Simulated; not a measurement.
# Ti2Sb2, r2SCAN +U: a self-consistent calculation at fixed positions

Program: an electronic-structure code (development build), plane waves with its own PAW datasets. The cell is a known structure type with other elements put in, at an estimated volume. It was generated, and needn't be a real material.

## Input

Lengths are in Å, energies in eV and positions fractional. Keys for the starting density, mixing and convergence are left out.

```yaml
crystal:
  lattice:
    - [5.69338461, 2.8466923, 2.8466923]
    - [2.8466923, 5.69338461, 2.8466923]
    - [2.8466923, 2.8466923, 5.69338461]
  atoms:
    - { symbol: Ti, position: [0.0, 0.0, 0.0], spin: 0.7 }
    - { symbol: Ti, position: [0.5, 0.5, 0.5], spin: -0.7 }
    - { symbol: Sb, position: [0.25, 0.25, 0.25] }
    - { symbol: Sb, position: [0.75, 0.75, 0.75] }
  symmetry: { detect: false, time_reversal: true }
kpoints:
  mp_grid: { grid: [5, 5, 5], shift: [0.0, 0.0, 0.0] }
magnetization:
  spin_polarized: true
scf:
  occupations: { method: fermi_dirac }
hamiltonian:
  pseudopotentials: { kind: paw }
  xc: r2scan
  hubbard:
    projectors: all-electron-ortho-atomic
    sites: [{ species: Ti, l: d, u_eff: 4.07 }]
basis:
  ecutwfc: 500
```

## Result

- Free energy: -18003.0478 eV per cell, -4500.7619 eV per atom (its zero depends on the PAW datasets)
- Energy extrapolated to zero smearing: -18003.0341 eV per cell
- Valence electrons: 54
- k-points at the start of the run: 63
- Spin: collinear
- Total spin moment of the cell: about 0.2 μB

Electrons near each atom are the smooth valence density's integral over a sphere (radii in Å: Ti 1.40, Sb 1.40). The spheres may overlap, only waves up to 11 Å⁻¹ are summed, and the values aren't ionic charges. The spin moments are the program's own, from other spheres that don't overlap.

| Atom | Electrons | Spin moment, μB |
|---|---|---|
| Ti 1 | 10.67 | 1.50 |
| Ti 2 | 10.64 | -1.38 |
| Sb 3 | 13.41 | 0.00 |
| Sb 4 | 13.41 | 0.00 |

Long-wave Fourier components of the smooth valence density, as the integral over the cell of the density times exp(-iG·r), in electrons:

| h k l | d, Å | Re | Im |
|---|---|---|---|
| 1 0 0 | 3.433 | 0.02 | 0.00 |
| 0 1 0 | 3.433 | 0.04 | 0.00 |
| 1 0 1 | 3.287 | -3.81 | 0.00 |
| 0 1 1 | 3.287 | -3.78 | 0.00 |
| 1 1 0 | 3.287 | -3.73 | 0.00 |
| 2 2 2 | 3.287 | -3.73 | 0.00 |
| 1 1 2 | 2.847 | 31.0 | 0.00 |
| 2 1 1 | 2.847 | 30.8 | 0.00 |
| 1 2 1 | 2.847 | 30.8 | 0.00 |
| 2 1 2 | 2.612 | 0.03 | 0.00 |
| 2 2 1 | 2.612 | 0.11 | 0.00 |
| 2 2 3 | 2.191 | -0.17 | 0.00 |
| 3 2 2 | 2.191 | 0.13 | 0.00 |
| 2 3 2 | 2.191 | 0.10 | 0.00 |

This state isn't known to be the ground state.
